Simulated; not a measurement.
# V2Si2Hf, r2SCAN with spin-orbit coupling: a self-consistent calculation at fixed positions

Program: an electronic-structure code (development build), plane waves with its own PAW datasets. The cell is a known structure type with other elements put in, at an estimated volume. It was generated, and needn't be a real material.

## Input

Lengths are in Å, energies in eV and positions fractional. Keys for the starting density, mixing and convergence are left out.

```yaml
crystal:
  lattice:
    - [0.0, 3.862074, 0.0]
    - [3.862074, 0.0, 0.0]
    - [1.931037, 1.931037, -4.982489]
  atoms:
    - { symbol: V, position: [0.75, 0.25, 0.5], spin: 2, spin_axis: [0.0, 1.0, 0.0] }
    - { symbol: V, position: [0.25, 0.75, 0.5], spin: 2, spin_axis: [0.0, 1.0, 0.0] }
    - { symbol: Si, position: [0.375, 0.375, 0.25] }
    - { symbol: Si, position: [0.625, 0.625, 0.75] }
    - { symbol: Hf, position: [0.0, 0.0, 0.0] }
kpoints:
  mp_grid: { grid: [5, 5, 4], shift: [0.5, 0.5, 0.0] }
magnetization:
  noncollinear: true
  spin_orbit: true
scf:
  occupations: { method: fermi_dirac, width: 0.0161 }
hamiltonian:
  pseudopotentials: { kind: paw_fr }
  xc: r2scan
basis:
  ecutwfc: 500
```

## Result

- Free energy: -22819.3975 eV per cell, -4563.8795 eV per atom (its zero depends on the PAW datasets)
- Energy extrapolated to zero smearing: -22819.3971 eV per cell
- Valence electrons: 60
- k-points at the start of the run: 51
- Spin: spinor wavefunctions, with every site's spin moment under 0.01 μB

Electrons near each atom are the smooth valence density's integral over a sphere (radii in Å: V 1.40, Si 1.40, Hf 1.40). The spheres may overlap, only waves up to 11 Å⁻¹ are summed, and the values aren't ionic charges.

| Atom | Electrons |
|---|---|
| V 1 | 12.83 |
| V 2 | 12.83 |
| Si 3 | 4.11 |
| Si 4 | 4.11 |
| Hf 5 | 23.79 |

Long-wave Fourier components of the smooth valence density, as its integral over the cell times exp(-iG·r), in electrons:

| h k l | d, Å | Re | Im |
|---|---|---|---|
| 0 0 1 | 4.982 | 0.11 | 0.00 |
| 0 1 0 | 3.601 | 16.9 | 0.00 |
| 1 0 0 | 3.601 | 16.9 | 0.00 |
| 0 1 1 | 3.601 | 16.9 | 0.00 |
| 1 0 1 | 3.601 | 16.9 | 0.00 |
| 1 1 1 | 2.731 | 2.32 | 0.00 |
| 1 -1 0 | 2.731 | 2.32 | 0.00 |
| 0 1 -1 | 2.518 | 16.1 | 0.00 |
| 1 0 -1 | 2.518 | 16.1 | 0.00 |
| 0 1 2 | 2.518 | 16.1 | 0.00 |
| 1 0 2 | 2.518 | 16.1 | 0.00 |
| 0 0 2 | 2.491 | 28.1 | 0.00 |
| 1 1 0 | 2.395 | 28.2 | 0.00 |
| 1 -1 1 | 2.395 | 28.2 | 0.00 |

This state isn't known to be the ground state.
